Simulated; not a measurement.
# Li2Ta2Si6, a composed functional: a self-consistent calculation at fixed positions

Program: an electronic-structure code (development build), plane waves with its own PAW datasets. The cell is a known structure type with other elements put in, then strained and with its atoms displaced. It was generated, and needn't be a real material.

## Input

Lengths are in Å, energies in eV and positions fractional. Keys for the starting density, mixing and convergence are left out.

```yaml
crystal:
  lattice:
    - [6.17166, -0.117665, -0.03599]
    - [-3.187731, 5.332305, 0.080504]
    - [0.035853, -3.451306, 5.311]
  atoms:
    - { symbol: Li, position: [0.297304, 0.582501, 0.880475] }
    - { symbol: Li, position: [0.791694, 0.581434, 0.378433] }
    - { symbol: Ta, position: [0.994098, 0.984701, 0.999305] }
    - { symbol: Ta, position: [0.50697, 0.003718, 0.497189] }
    - { symbol: Si, position: [0.125408, 0.497894, 0.226716] }
    - { symbol: Si, position: [0.7364, 0.86423, 0.221272] }
    - { symbol: Si, position: [0.365668, 0.096573, 0.217608] }
    - { symbol: Si, position: [0.236807, 0.102606, 0.730551] }
    - { symbol: Si, position: [0.87271, 0.491879, 0.718543] }
    - { symbol: Si, position: [0.624136, 0.855222, 0.722243] }
kpoints:
  mp_grid: { grid: [2, 3, 2], shift: [0, 0, 0] }
magnetization:
  spin_polarized: false
scf:
  occupations: { method: methfessel_paxton, width: 0.2944 }
hamiltonian:
  pseudopotentials: { kind: paw }
  xc: { exchange: pbesol, correlation: pbesol, exx: { coeff: 0.143 } }
basis:
  ecutwfc: 420
```

## Result

The hybrid ran on the mesh above. Its free energy and density were then corrected to a 4×4×4 mesh, by adding the change that a PBEsol run showed between the two meshes.

- Free energy: -23794.0883 eV per cell, -2379.4088 eV per atom (its zero depends on the PAW datasets)
- Valence electrons: 56
- k-points at the start of the run: 8
- Spin: not polarised

Electrons near each atom are the smooth valence density's integral over a sphere (radii in Å: Li 1.40, Ta 1.40, Si 1.40). The spheres may overlap, only waves up to 11 Å⁻¹ are summed, and the values aren't ionic charges.

| Atom | Electrons |
|---|---|
| Li 1 | 3.02 |
| Li 2 | 3.00 |
| Ta 3 | 12.13 |
| Ta 4 | 12.06 |
| Si 5 | 3.34 |
| Si 6 | 3.66 |
| Si 7 | 3.49 |
| Si 8 | 3.41 |
| Si 9 | 3.51 |
| Si 10 | 3.43 |

Long-wave Fourier components of the smooth valence density, as its integral over the cell times exp(-iG·r), in electrons:

| h k l | d, Å | Re | Im |
|---|---|---|---|
| 0 0 1 | 5.351 | 0.12 | -0.16 |
| 1 -1 0 | 5.165 | -0.13 | -0.36 |
| 1 0 0 | 4.982 | 0.00 | 0.78 |
| 0 1 -1 | 4.972 | 0.19 | 1.39 |
| 0 1 0 | 4.453 | 17.0 | 3.60 |
| 1 -1 1 | 4.444 | 17.2 | 2.47 |
| 1 0 -1 | 4.381 | 16.6 | -3.23 |
| 1 -1 -1 | 3.259 | 15.4 | 2.49 |
| 1 0 1 | 3.189 | 14.8 | -3.44 |
| 0 1 -2 | 3.157 | 14.5 | 3.65 |
| 1 -2 1 | 3.104 | 14.6 | -1.23 |
| 2 -1 0 | 3.084 | 14.2 | -0.77 |
| 1 1 -1 | 3.004 | 13.9 | 0.50 |
| 0 1 1 | 2.771 | 0.15 | 0.62 |

This state isn't known to be the ground state.
